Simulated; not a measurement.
# Al8Au8, PBE: a self-consistent calculation at fixed positions

Program: an electronic-structure code (development build), plane waves with its own PAW datasets. The cell is strained, with displaced atoms. It was generated, and needn't be a real material.

## Input

Lengths are in Å, energies in eV and positions fractional. Keys for the starting density, mixing and convergence are left out.

```yaml
crystal:
  lattice:
    - [6.268305, -0.024194, -0.02772]
    - [-0.025167, 6.617813, -0.110999]
    - [-0.366717, -0.103999, 6.442131]
  atoms:
    - { symbol: Al, position: [0.349704, 0.169016, 0.938968] }
    - { symbol: Al, position: [0.315038, 0.604444, 0.866109] }
    - { symbol: Al, position: [0.665272, 0.330283, 0.085503] }
    - { symbol: Al, position: [0.66595, 0.812941, 0.061369] }
    - { symbol: Au, position: [0.463193, 0.143511, 0.328469] }
    - { symbol: Au, position: [0.444232, 0.627249, 0.274333] }
    - { symbol: Au, position: [0.515988, 0.399503, 0.683075] }
    - { symbol: Au, position: [0.498081, 0.902763, 0.689552] }
    - { symbol: Au, position: [0.045063, 0.109864, 0.166562] }
    - { symbol: Au, position: [0.021267, 0.530101, 0.185751] }
    - { symbol: Au, position: [0.051473, 0.360779, 0.793508] }
    - { symbol: Au, position: [0.036462, 0.907474, 0.787185] }
    - { symbol: Al, position: [0.822995, 0.135911, 0.532025] }
    - { symbol: Al, position: [0.846854, 0.65028, 0.54018] }
    - { symbol: Al, position: [0.16843, 0.37744, 0.407077] }
    - { symbol: Al, position: [0.180848, 0.889488, 0.425751] }
kpoints:
  mp_grid: { grid: [3, 3, 3], shift: [0.5, 0.0, 0.5] }
magnetization:
  spin_polarized: false
scf:
  occupations: { method: fermi_dirac }
  lower_state_search: "off"
hamiltonian:
  pseudopotentials: { kind: paw }
  xc: pbe
basis:
  ecutwfc: 420
```

## Result

- Free energy: -109494.8741 eV per cell, -6843.4296 eV per atom (its zero depends on the PAW datasets)
- Energy extrapolated to zero smearing: -109494.8171 eV per cell
- Valence electrons: 176
- k-points at the start of the run: 14
- Spin: not polarised

Electrons near each atom are the smooth valence density's integral over a sphere (radii in Å: Al 1.40, Au 1.40). The spheres may overlap, only waves up to 11 Å⁻¹ are summed, and the values aren't ionic charges.

| Atom | Electrons |
|---|---|
| Al 1 | 2.66 |
| Al 2 | 2.76 |
| Al 3 | 2.31 |
| Al 4 | 2.07 |
| Au 5 | 18.20 |
| Au 6 | 18.09 |
| Au 7 | 18.12 |
| Au 8 | 18.01 |
| Au 9 | 18.20 |
| Au 10 | 18.30 |
| Au 11 | 18.18 |
| Au 12 | 18.04 |
| Al 13 | 2.23 |
| Al 14 | 2.06 |
| Al 15 | 3.63 |
| Al 16 | 2.51 |

Long-wave Fourier components of the smooth valence density, as its integral over the cell times exp(-iG·r), in electrons:

| h k l | d, Å | Re | Im |
|---|---|---|---|
| 0 1 0 | 6.615 | -2.00 | -13.3 |
| 0 0 1 | 6.438 | -0.77 | 1.43 |
| 1 0 0 | 6.256 | -0.75 | -24.5 |
| 0 1 -1 | 4.692 | 0.29 | -9.84 |
| 1 0 -1 | 4.631 | 42.8 | -3.64 |
| 1 -1 0 | 4.567 | 2.57 | 6.83 |
| 0 1 1 | 4.539 | -5.40 | 7.67 |
| 1 1 0 | 4.524 | -2.25 | -7.90 |
| 1 0 1 | 4.355 | 29.6 | -2.46 |
| 1 1 -1 | 3.824 | 2.16 | -12.2 |
| 1 -1 -1 | 3.764 | 0.52 | 3.75 |
| 1 -1 1 | 3.687 | 7.72 | 12.6 |
| 1 1 1 | 3.590 | -0.56 | -2.98 |
| 0 2 0 | 3.308 | 20.6 | 5.90 |

This state isn't known to be the ground state.
